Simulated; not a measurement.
# NSi, PBEsol: a self-consistent calculation at fixed positions

Program: an electronic-structure code (development build), plane waves with its own PAW datasets. The cell is a known structure type with other elements put in, at an estimated volume, with no exact symmetry. It was generated, and needn't be a real material.

## Input

Lengths are in Å, energies in eV and positions fractional. Keys for the starting density, mixing and convergence are left out.

```yaml
crystal:
  lattice:
    - [-0.07109571, 2.08337226, 2.04996488]
    - [2.04065119, -0.0228616, 2.00173078]
    - [1.98963372, 1.98412068, 0.02815587]
  atoms:
    - { symbol: "N", position: [0.484062, 0.514263, 0.499254] }
    - { symbol: Si, position: [0.00753, 0.995761, 0.993142] }
kpoints:
  mp_grid: { grid: [7, 7, 8], shift: [0.0, 0.5, 0.0] }
magnetization:
  spin_polarized: false
scf:
  occupations: { method: fermi_dirac }
  lower_state_search: "off"
hamiltonian:
  pseudopotentials: { kind: paw }
  xc: pbesol
basis:
  ecutwfc: 420
```

## Result

- Free energy: -999.3400 eV per cell, -499.6700 eV per atom (its zero depends on the PAW datasets)
- Energy extrapolated to zero smearing: -999.3299 eV per cell
- Valence electrons: 9
- k-points at the start of the run: 197
- Spin: not polarised

Electrons near each atom are the smooth valence density's integral over a sphere (radii in Å: N 1.02, Si 1.40). The spheres may overlap, only waves up to 11 Å⁻¹ are summed, and the values aren't ionic charges.

| Atom | Electrons |
|---|---|
| N 1 | 5.10 |
| Si 2 | 4.38 |

Long-wave Fourier components of the smooth valence density, as its integral over the cell times exp(-iG·r), in electrons:

| h k l | d, Å | Re | Im |
|---|---|---|---|
| 1 0 0 | 2.434 | -2.27 | -0.29 |
| 0 1 0 | 2.358 | -2.25 | 0.24 |
| 1 1 1 | 2.325 | -2.25 | -0.03 |
| 0 0 1 | 2.282 | -2.24 | 0.00 |
| 0 1 1 | 2.048 | 2.29 | -0.19 |
| 1 0 1 | 2.041 | 2.26 | 0.24 |
| 1 1 0 | 2.011 | 2.20 | 0.02 |
| 1 -1 0 | 1.491 | 0.83 | 0.21 |
| 2 1 1 | 1.460 | 0.76 | 0.12 |
| 1 0 -1 | 1.441 | 0.70 | 0.10 |
| 1 2 1 | 1.429 | 0.67 | -0.07 |
| 0 1 -1 | 1.407 | 0.61 | -0.07 |
| 1 1 2 | 1.405 | 0.61 | 0.00 |
| 2 0 1 | 1.264 | -0.68 | -0.11 |

This state isn't known to be the ground state.
